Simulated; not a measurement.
# CsPbCl3, PBE: a self-consistent calculation at fixed positions

Program: an electronic-structure code (development build), plane waves with its own PAW datasets. The cell is strained, with displaced atoms. It was generated, and needn't be a real material.

## Input

Lengths are in Å, energies in eV and positions fractional. Keys for the starting density, mixing and convergence are left out.

```yaml
crystal:
  lattice:
    - [5.570813, -0.009658, 0.00969]
    - [-0.009658, 5.456116, -0.10642]
    - [0.00969, -0.10642, 5.670449]
  atoms:
    - { symbol: Cs, position: [0.971101, 0.0301, 0.002187] }
    - { symbol: Pb, position: [0.517185, 0.477211, 0.496107] }
    - { symbol: Cl, position: [0.48782, 0.483009, 0.026286] }
    - { symbol: Cl, position: [0.979815, 0.470591, 0.47174] }
    - { symbol: Cl, position: [0.503334, 0.995759, 0.478368] }
kpoints:
  mp_grid: { grid: [3, 4, 3], shift: [0.5, 0.5, 0.0] }
magnetization:
  spin_polarized: false
scf:
  occupations: { method: fermi_dirac, width: 0.0513 }
  lower_state_search: "off"
hamiltonian:
  pseudopotentials: { kind: paw }
  xc: pbe
basis:
  ecutwfc: 420
```

## Result

- Free energy: -20823.0410 eV per cell, -4164.6082 eV per atom (its zero depends on the PAW datasets)
- Energy extrapolated to zero smearing: -20823.0410 eV per cell
- Valence electrons: 44
- k-points at the start of the run: 18
- Spin: not polarised

Electrons near each atom are the smooth valence density's integral over a sphere (radii in Å: Cs 1.40, Pb 1.40, Cl 1.28). The spheres may overlap, only waves up to 11 Å⁻¹ are summed, and the values aren't ionic charges.

| Atom | Electrons |
|---|---|
| Cs 1 | 6.67 |
| Pb 2 | 11.93 |
| Cl 3 | 6.21 |
| Cl 4 | 6.24 |
| Cl 5 | 6.24 |

Long-wave Fourier components of the smooth valence density, as its integral over the cell times exp(-iG·r), in electrons:

| h k l | d, Å | Re | Im |
|---|---|---|---|
| 0 0 1 | 5.667 | -10.8 | -3.17 |
| 1 0 0 | 5.571 | -10.9 | 2.73 |
| 0 1 0 | 5.453 | -10.6 | -4.27 |
| 0 1 -1 | 4.007 | 9.29 | -0.43 |
| 1 0 1 | 3.979 | 9.28 | -0.49 |
| 1 0 -1 | 3.966 | 9.05 | -1.97 |
| 1 -1 0 | 3.904 | 8.44 | -0.28 |
| 1 1 0 | 3.890 | 9.15 | -0.33 |
| 0 1 1 | 3.857 | 8.48 | 1.78 |
| 1 -1 1 | 3.260 | 7.15 | 3.09 |
| 1 1 -1 | 3.245 | 6.92 | 1.27 |
| 1 -1 -1 | 3.171 | 6.75 | 2.27 |
| 1 1 1 | 3.171 | 6.41 | 1.88 |
| 0 0 2 | 2.834 | 18.9 | 1.13 |

This state isn't known to be the ground state.
